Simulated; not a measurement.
# Te4Ti3, revPBE with spin-orbit coupling: a self-consistent calculation at fixed positions

Program: an electronic-structure code (development build), plane waves with its own PAW datasets. The cell is a known structure type with other elements put in, at an estimated volume. It was generated, and needn't be a real material.

## Input

Lengths are in Å, energies in eV and positions fractional. Keys for the starting density, mixing and convergence are left out.

```yaml
crystal:
  lattice:
    - [0.0, 3.87031171, 0.0]
    - [6.78534181, 0.0, 0.0]
    - [-3.19826997, 1.93515636, -6.16200447]
  atoms:
    - { symbol: Te, position: [0.3889, 0.9477, 0.2222] }
    - { symbol: Te, position: [0.6111, 0.0523, 0.7778] }
    - { symbol: Ti, position: [0.2429, 0.8002, 0.5142], spin: 1, spin_axis: [-0.44376, 0.2685, -0.85498] }
    - { symbol: Ti, position: [0.7571, 0.1998, 0.4858], spin: 1, spin_axis: [-0.44376, 0.2685, -0.85498] }
    - { symbol: Te, position: [0.8623, 0.4747, 0.2754] }
    - { symbol: Te, position: [0.1377, 0.5253, 0.7246] }
    - { symbol: Ti, position: [0.5, 0.5, 0.0], spin: 1, spin_axis: [-0.44376, 0.2685, -0.85498] }
kpoints:
  mp_grid: { grid: [5, 3, 3], shift: [0.5, 0.0, 0.5] }
magnetization:
  noncollinear: true
  spin_orbit: true
scf:
  occupations: { method: fermi_dirac }
hamiltonian:
  pseudopotentials: { kind: paw_fr }
  xc: revpbe
basis:
  ecutwfc: 420
```

## Result

- Free energy: -35469.0018 eV per cell, -5067.0003 eV per atom (its zero depends on the PAW datasets)
- Energy extrapolated to zero smearing: -35468.8959 eV per cell
- Valence electrons: 100
- k-points at the start of the run: 23
- Spin: spinor wavefunctions
- Total spin moment of the cell: about (-0.1, 0.1, -0.7) μB

Electrons near each atom are the smooth valence density's integral over a sphere (radii in Å: Te 1.40, Ti 1.40). The spheres may overlap, only waves up to 11 Å⁻¹ are summed, and the values aren't ionic charges. The spin moments are the program's own, under a smooth weight round each atom that overlaps its neighbours', so an atom can show some of a neighbour's spin and they needn't add up to the total.

| Atom | Electrons | Spin moment (x, y, z), μB |
|---|---|---|
| Te 1 | 14.33 | 0.00, 0.00, 0.00 |
| Te 2 | 14.33 | 0.00, 0.00, 0.00 |
| Ti 3 | 10.98 | 0.01, 0.00, -0.01 |
| Ti 4 | 10.98 | 0.01, 0.00, -0.01 |
| Te 5 | 14.28 | 0.00, 0.00, 0.01 |
| Te 6 | 14.28 | 0.00, 0.00, 0.01 |
| Ti 7 | 10.94 | -0.10, 0.07, -0.47 |

Long-wave Fourier components of the smooth valence density, as its integral over the cell times exp(-iG·r), in electrons:

| h k l | d, Å | Re | Im |
|---|---|---|---|
| 0 0 1 | 6.162 | -9.92 | 0.00 |
| 0 1 0 | 6.022 | -4.97 | 0.00 |
| 0 1 -1 | 5.864 | -10.6 | 0.00 |
| 1 0 1 | 3.692 | -10.3 | 0.00 |
| 1 0 0 | 3.692 | -10.3 | 0.00 |
| 0 1 1 | 3.564 | -4.33 | 0.00 |
| 0 1 -2 | 3.466 | -8.15 | 0.00 |
| 0 2 -1 | 3.391 | 2.44 | 0.00 |
| 1 -1 1 | 3.361 | 1.89 | 0.00 |
| 1 1 0 | 3.361 | 1.89 | 0.00 |
| 0 0 2 | 3.081 | -14.5 | 0.00 |
| 0 2 0 | 3.011 | 28.3 | 0.00 |
| 1 1 1 | 2.970 | -37.8 | 0.00 |
| 1 -1 0 | 2.970 | -37.8 | 0.00 |

This state isn't known to be the ground state.
